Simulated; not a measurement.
# Sr4Cd2P4, PBE: a self-consistent calculation at fixed positions

Program: an electronic-structure code (development build), plane waves with its own PAW datasets. The cell is disordered. It was generated, and needn't be a real material.

## Input

Lengths are in Å, energies in eV and positions fractional. Keys for the starting density, mixing and convergence are left out.

```yaml
crystal:
  lattice:
    - [5.799659, -0.035895, 0.458403]
    - [-0.890234, 7.323671, -1.155898]
    - [-0.396161, -1.422484, 7.467659]
  atoms:
    - { symbol: Sr, position: [0.179446, 0.668619, 0.645488] }
    - { symbol: Sr, position: [0.930915, 0.10819, 0.775208] }
    - { symbol: Sr, position: [0.58363, 0.31717, 0.525768] }
    - { symbol: Sr, position: [0.611224, 0.667136, 0.282834] }
    - { symbol: Cd, position: [0.527665, 0.048632, 0.076126] }
    - { symbol: Cd, position: [0.147317, 0.870235, 0.263704] }
    - { symbol: P, position: [0.618415, 0.67985, 0.877728] }
    - { symbol: P, position: [0.986861, 0.542973, 0.977793] }
    - { symbol: P, position: [0.071931, 0.239231, 0.418784] }
    - { symbol: P, position: [0.403609, 0.355527, 0.922039] }
kpoints:
  mp_grid: { grid: [3, 3, 3], shift: [0.5, 0.0, 0.0] }
magnetization:
  spin_polarized: false
scf:
  occupations: { method: fermi_dirac, width: 0.0317 }
  lower_state_search: "off"
hamiltonian:
  pseudopotentials: { kind: paw }
  xc: pbe
basis:
  ecutwfc: 420
```

## Result

- Free energy: -33710.4927 eV per cell, -3371.0493 eV per atom (its zero depends on the PAW datasets)
- Energy extrapolated to zero smearing: -33710.4870 eV per cell
- Valence electrons: 100
- k-points at the start of the run: 14
- Spin: not polarised

Electrons near each atom are the smooth valence density's integral over a sphere (radii in Å: Sr 1.40, Cd 1.40, P 1.39). The spheres may overlap, only waves up to 11 Å⁻¹ are summed, and the values aren't ionic charges.

| Atom | Electrons |
|---|---|
| Sr 1 | 8.04 |
| Sr 2 | 8.01 |
| Sr 3 | 8.08 |
| Sr 4 | 8.03 |
| Cd 5 | 18.67 |
| Cd 6 | 18.71 |
| P 7 | 4.25 |
| P 8 | 4.18 |
| P 9 | 4.29 |
| P 10 | 4.18 |

Long-wave Fourier components of the smooth valence density, as its integral over the cell times exp(-iG·r), in electrons:

| h k l | d, Å | Re | Im |
|---|---|---|---|
| 0 0 1 | 7.187 | 8.37 | -15.4 |
| 0 1 0 | 6.987 | 16.7 | 6.70 |
| 0 1 -1 | 6.113 | -0.78 | 16.2 |
| 1 0 0 | 5.762 | -7.62 | -7.12 |
| 1 -1 0 | 4.775 | -12.8 | -14.5 |
| 1 0 -1 | 4.540 | -5.36 | -0.64 |
| 1 0 1 | 4.453 | -20.4 | 11.0 |
| 1 -1 1 | 4.424 | -28.7 | 6.72 |
| 0 1 1 | 4.347 | 25.9 | -16.8 |
| 1 1 0 | 4.175 | 10.4 | 4.52 |
| 1 1 -1 | 3.994 | -13.7 | 3.69 |
| 0 1 -2 | 3.733 | -6.23 | -13.6 |
| 0 2 -1 | 3.648 | 4.89 | -6.68 |
| 1 -1 -1 | 3.643 | 7.85 | -1.68 |

This state isn't known to be the ground state.
